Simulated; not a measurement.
# Ca2Al4, a composed functional: a self-consistent calculation at fixed positions

Program: an electronic-structure code (development build), plane waves with its own PAW datasets. The cell is strained, with displaced atoms. It was generated, and needn't be a real material.

## Input

Lengths are in Å, energies in eV and positions fractional. Keys for the starting density, mixing and convergence are left out.

```yaml
crystal:
  lattice:
    - [0.08057, 3.99931, 3.961323]
    - [4.038286, -0.012834, 4.054728]
    - [4.015811, 4.07024, 0.009641]
  atoms:
    - { symbol: Ca, position: [0.121583, 0.128296, 0.124871] }
    - { symbol: Ca, position: [0.86144, 0.88206, 0.868518] }
    - { symbol: Al, position: [0.503674, 0.486453, 0.502991] }
    - { symbol: Al, position: [0.990072, 0.505569, 0.501033] }
    - { symbol: Al, position: [0.488267, 0.496061, 0.010755] }
    - { symbol: Al, position: [0.484441, 0.017004, 0.492523] }
kpoints:
  mp_grid: { grid: [3, 2, 2], shift: [0, 0, 0] }
magnetization:
  spin_polarized: false
scf:
  occupations: { method: fermi_dirac }
hamiltonian:
  pseudopotentials: { kind: paw }
  xc: { exchange: pbesol, correlation: pbesol, exx: { coeff: 0.279 } }
basis:
  ecutwfc: 420
```

## Result

The hybrid ran on the mesh above. Its free energy and density were then corrected to a 4×4×4 mesh, by adding the change that a PBEsol run showed between the two meshes.

- Free energy: -5723.6574 eV per cell, -953.9429 eV per atom (its zero depends on the PAW datasets)
- Valence electrons: 32
- k-points at the start of the run: 8
- Spin: not polarised

Electrons near each atom are the smooth valence density's integral over a sphere (radii in Å: Ca 1.40, Al 1.40). The spheres may overlap, only waves up to 11 Å⁻¹ are summed, and the values aren't ionic charges.

| Atom | Electrons |
|---|---|
| Ca 1 | 8.47 |
| Ca 2 | 8.46 |
| Al 3 | 2.04 |
| Al 4 | 2.05 |
| Al 5 | 2.04 |
| Al 6 | 2.03 |

Long-wave Fourier components of the smooth valence density, as the integral over the cell of the density times exp(-iG·r), in electrons:

| h k l | d, Å | Re | Im |
|---|---|---|---|
| 0 1 0 | 4.680 | 7.54 | -0.66 |
| 1 1 1 | 4.660 | -7.83 | -0.38 |
| 0 0 1 | 4.644 | 7.20 | 0.07 |
| 1 0 0 | 4.536 | 7.13 | 0.41 |
| 1 0 1 | 4.040 | -0.71 | 0.00 |
| 1 1 0 | 4.002 | -0.27 | 0.17 |
| 0 1 1 | 3.985 | -0.12 | 0.16 |
| 0 1 -1 | 2.874 | 10.6 | -0.51 |
| 1 2 1 | 2.861 | -10.6 | -0.10 |
| 1 1 2 | 2.859 | -10.5 | -0.71 |
| 1 -1 0 | 2.816 | 10.4 | 0.75 |
| 2 1 1 | 2.813 | -10.4 | -1.04 |
| 1 0 -1 | 2.788 | 10.4 | 0.27 |
| 1 0 2 | 2.450 | -7.13 | -0.66 |

This state isn't known to be the ground state.
